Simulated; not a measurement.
# SmBa2SbO6, r2SCAN +U: a self-consistent calculation at fixed positions

Program: an electronic-structure code (development build), plane waves with its own PAW datasets. The cell matches entry 1535910 of the Crystallography Open Database, at 0.987 times its volume per atom.

## Input

Lengths are in Å, energies in eV and positions fractional. Keys for the starting density, mixing and convergence are left out.

```yaml
crystal:
  lattice:
    - [0.0, 4.232823, 4.232823]
    - [4.232823, 0.0, 4.232823]
    - [4.232823, 4.232823, 0.0]
  atoms:
    - { symbol: Sm, position: [0.5, 0.5, 0.5], spin: 5.0 }
    - { symbol: Ba, position: [0.25, 0.25, 0.25] }
    - { symbol: Ba, position: [0.75, 0.75, 0.75] }
    - { symbol: Sb, position: [0.0, 0.0, 0.0] }
    - { symbol: O, position: [0.765, 0.235, 0.235] }
    - { symbol: O, position: [0.235, 0.765, 0.235] }
    - { symbol: O, position: [0.235, 0.765, 0.765] }
    - { symbol: O, position: [0.765, 0.235, 0.765] }
    - { symbol: O, position: [0.235, 0.235, 0.765] }
    - { symbol: O, position: [0.765, 0.765, 0.235] }
kpoints:
  mp_grid: { grid: [4, 4, 4], shift: [0.0, 0.0, 0.0] }
magnetization:
  spin_polarized: true
scf:
  occupations: { method: fermi_dirac }
hamiltonian:
  pseudopotentials: { kind: paw }
  xc: r2scan
  hubbard:
    projectors: atomic
    sites: [{ species: Sm, l: f, u_eff: 6.79 }]
    double_counting: amf
basis:
  ecutwfc: 500
```

## Result

- Free energy: -30118.2227 eV per cell, -3011.8223 eV per atom (its zero depends on the PAW datasets)
- Energy extrapolated to zero smearing: -30118.2227 eV per cell
- Valence electrons: 87
- k-points at the start of the run: 36 (the crystal's symmetry wasn't imposed)
- Spin: collinear
- Total spin moment of the cell: about 1.0 μB

Electrons near each atom are the smooth valence density's integral over a sphere (radii in Å: Sm 1.40, Ba 1.40, Sb 1.40, O 0.95). The spheres may overlap, only waves up to 11 Å⁻¹ are summed, and the values aren't ionic charges. The spin moments are the program's own, from other spheres that don't overlap.

| Atom | Electrons | Spin moment, μB |
|---|---|---|
| Sm 1 | 13.89 | 0.96 |
| Ba 2 | 7.35 | 0.00 |
| Ba 3 | 7.35 | 0.00 |
| Sb 4 | 13.95 | 0.00 |
| O 5 | 5.77 | 0.00 |
| O 6 | 5.77 | 0.00 |
| O 7 | 5.77 | 0.00 |
| O 8 | 5.77 | 0.00 |
| O 9 | 5.76 | 0.00 |
| O 10 | 5.76 | 0.00 |

Eigenvalues of the Hubbard occupation matrices (spin up; spin down):

- Sm 1 4f: 0.00 0.03 0.03 0.03 1.00 1.00 1.00; 0.01 0.01 0.01 0.04 0.04 1.00 1.00

Long-wave Fourier components of the smooth valence density, as its integral over the cell times exp(-iG·r), in electrons:

| h k l | d, Å | Re | Im |
|---|---|---|---|
| 0 0 1 | 4.888 | 2.62 | 0.00 |
| 0 1 0 | 4.888 | 2.62 | 0.00 |
| 1 0 0 | 4.888 | 2.62 | 0.00 |
| 1 1 1 | 4.888 | 2.62 | 0.00 |
| 0 1 1 | 4.233 | 21.9 | 0.00 |
| 1 0 1 | 4.233 | 21.9 | 0.00 |
| 1 1 0 | 4.233 | 21.9 | 0.00 |
| 0 1 -1 | 2.993 | 15.2 | 0.00 |
| 1 0 -1 | 2.993 | 15.2 | 0.00 |
| 1 1 2 | 2.993 | 15.2 | 0.00 |
| 1 2 1 | 2.993 | 15.2 | 0.00 |
| 1 -1 0 | 2.993 | 15.2 | 0.00 |
| 2 1 1 | 2.993 | 15.2 | 0.00 |
| 0 1 2 | 2.553 | -0.38 | 0.00 |

This state isn't known to be the ground state. An open f shell has many self-consistent states, and a run often ends in a higher one.
